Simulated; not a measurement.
# Si2Os2Nd, PBE: a self-consistent calculation at fixed positions

Program: an electronic-structure code (development build), plane waves with its own PAW datasets. The cell is strained, with displaced atoms. It was generated, and needn't be a real material.

## Input

Lengths are in Å, energies in eV and positions fractional. Keys for the starting density, mixing and convergence are left out.

```yaml
crystal:
  lattice:
    - [-0.108007, 4.11245, -0.008324]
    - [4.101121, -0.108007, 0.03497]
    - [1.955072, 2.012096, -4.961095]
  atoms:
    - { symbol: Si, position: [0.33691, 0.372951, 0.255509] }
    - { symbol: Si, position: [0.633918, 0.597271, 0.756119] }
    - { symbol: Os, position: [0.733194, 0.231494, 0.506872] }
    - { symbol: Os, position: [0.251941, 0.748518, 0.492698] }
    - { symbol: Nd, position: [0.998857, 0.0477, 0.963005] }
kpoints:
  mp_grid: { grid: [5, 5, 4], shift: [0.5, 0.5, 0.5] }
magnetization:
  spin_polarized: false
scf:
  occupations: { method: fermi_dirac }
  lower_state_search: "off"
hamiltonian:
  pseudopotentials: { kind: paw }
  xc: pbe
basis:
  ecutwfc: 420
```

## Result

- Free energy: -31373.2376 eV per cell, -6274.6475 eV per atom (its zero depends on the PAW datasets)
- Energy extrapolated to zero smearing: -31372.9827 eV per cell
- Valence electrons: 54
- k-points at the start of the run: 50
- Spin: not polarised

Electrons near each atom are the smooth valence density's integral over a sphere (radii in Å: Si 1.40, Os 1.40, Nd 1.40). The spheres may overlap, only waves up to 11 Å⁻¹ are summed, and the values aren't ionic charges.

| Atom | Electrons |
|---|---|
| Si 1 | 4.15 |
| Si 2 | 4.11 |
| Os 3 | 15.17 |
| Os 4 | 15.15 |
| Nd 5 | 11.62 |

Long-wave Fourier components of the smooth valence density, as its integral over the cell times exp(-iG·r), in electrons:

| h k l | d, Å | Re | Im |
|---|---|---|---|
| 0 0 1 | 4.974 | -15.8 | 2.35 |
| 0 1 0 | 3.810 | 6.49 | -2.72 |
| 1 0 1 | 3.802 | 5.56 | 1.86 |
| 1 0 0 | 3.793 | 4.98 | -0.20 |
| 0 1 1 | 3.766 | 5.86 | -0.73 |
| 1 -1 0 | 2.980 | -9.86 | 2.26 |
| 1 1 1 | 2.828 | -9.15 | -1.97 |
| 0 1 -1 | 2.599 | 3.92 | -2.66 |
| 1 0 2 | 2.584 | 5.93 | 2.41 |
| 1 0 -1 | 2.576 | 7.69 | -0.96 |
| 1 -1 1 | 2.573 | 19.9 | 2.41 |
| 0 1 2 | 2.557 | 5.50 | 0.82 |
| 1 -1 -1 | 2.540 | 19.7 | 0.12 |
| 0 0 2 | 2.487 | 17.5 | 2.32 |

This state isn't known to be the ground state.
